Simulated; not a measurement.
# Pd4La2Al6, PBE: a self-consistent calculation at fixed positions

Program: an electronic-structure code (development build), plane waves with its own PAW datasets. The cell is strained, with displaced atoms. It was generated, and needn't be a real material.

## Input

Lengths are in Å, energies in eV and positions fractional. Keys for the starting density, mixing and convergence are left out.

```yaml
crystal:
  lattice:
    - [5.365443, -0.028571, 0.15983]
    - [-2.707465, 4.794045, -0.121046]
    - [0.245291, -0.072888, 8.505755]
  atoms:
    - { symbol: Pd, position: [0.272961, 0.606606, 0.027056] }
    - { symbol: Pd, position: [0.294583, 0.633598, 0.508992] }
    - { symbol: Pd, position: [0.623531, 0.285834, 0.008616] }
    - { symbol: Pd, position: [0.68643, 0.392658, 0.485539] }
    - { symbol: La, position: [0.979323, 0.961638, 0.00249] }
    - { symbol: La, position: [0.028795, 0.991838, 0.484453] }
    - { symbol: Al, position: [0.440354, 0.978632, 0.244506] }
    - { symbol: Al, position: [0.476154, 0.023907, 0.768043] }
    - { symbol: Al, position: [0.529881, 0.530631, 0.232908] }
    - { symbol: Al, position: [0.511057, 0.477688, 0.755738] }
    - { symbol: Al, position: [0.964155, 0.451428, 0.234074] }
    - { symbol: Al, position: [0.988608, 0.452665, 0.750044] }
kpoints:
  mp_grid: { grid: [4, 4, 2], shift: [0.0, 0.0, 0.0] }
magnetization:
  spin_polarized: false
scf:
  occupations: { method: fermi_dirac }
  lower_state_search: "off"
hamiltonian:
  pseudopotentials: { kind: paw }
  xc: pbe
basis:
  ecutwfc: 420
```

## Result

- Free energy: -43623.9999 eV per cell, -3635.3333 eV per atom (its zero depends on the PAW datasets)
- Energy extrapolated to zero smearing: -43623.8682 eV per cell
- Valence electrons: 112
- k-points at the start of the run: 20
- Spin: not polarised

Electrons near each atom are the smooth valence density's integral over a sphere (radii in Å: Pd 1.40, La 1.40, Al 1.40). The spheres may overlap, only waves up to 11 Å⁻¹ are summed, and the values aren't ionic charges.

| Atom | Electrons |
|---|---|
| Pd 1 | 17.60 |
| Pd 2 | 17.40 |
| Pd 3 | 17.64 |
| Pd 4 | 17.48 |
| La 5 | 8.30 |
| La 6 | 8.28 |
| Al 7 | 2.33 |
| Al 8 | 2.30 |
| Al 9 | 2.43 |
| Al 10 | 2.29 |
| Al 11 | 2.65 |
| Al 12 | 2.29 |

Long-wave Fourier components of the smooth valence density, as the integral over the cell of the density times exp(-iG·r), in electrons:

| h k l | d, Å | Re | Im |
|---|---|---|---|
| 0 0 1 | 8.494 | 0.82 | -5.46 |
| 0 1 0 | 4.779 | -26.0 | -2.37 |
| 1 -1 0 | 4.694 | -16.6 | -4.66 |
| 1 0 0 | 4.655 | -11.9 | -5.20 |
| 0 0 2 | 4.247 | 60.9 | -4.63 |
| 1 -1 1 | 4.215 | -3.53 | 3.23 |
| 0 1 -1 | 4.195 | 5.92 | -7.58 |
| 1 0 1 | 4.157 | -2.77 | -0.96 |
| 0 1 1 | 4.136 | 6.41 | -3.94 |
| 1 0 -1 | 4.011 | -2.91 | -1.83 |
| 1 -1 -1 | 4.008 | -2.51 | 1.35 |
| 1 -1 2 | 3.247 | -5.84 | 0.72 |
| 1 0 2 | 3.206 | -14.8 | -2.14 |
| 0 1 -2 | 3.201 | -23.1 | -5.29 |

This state isn't known to be the ground state.
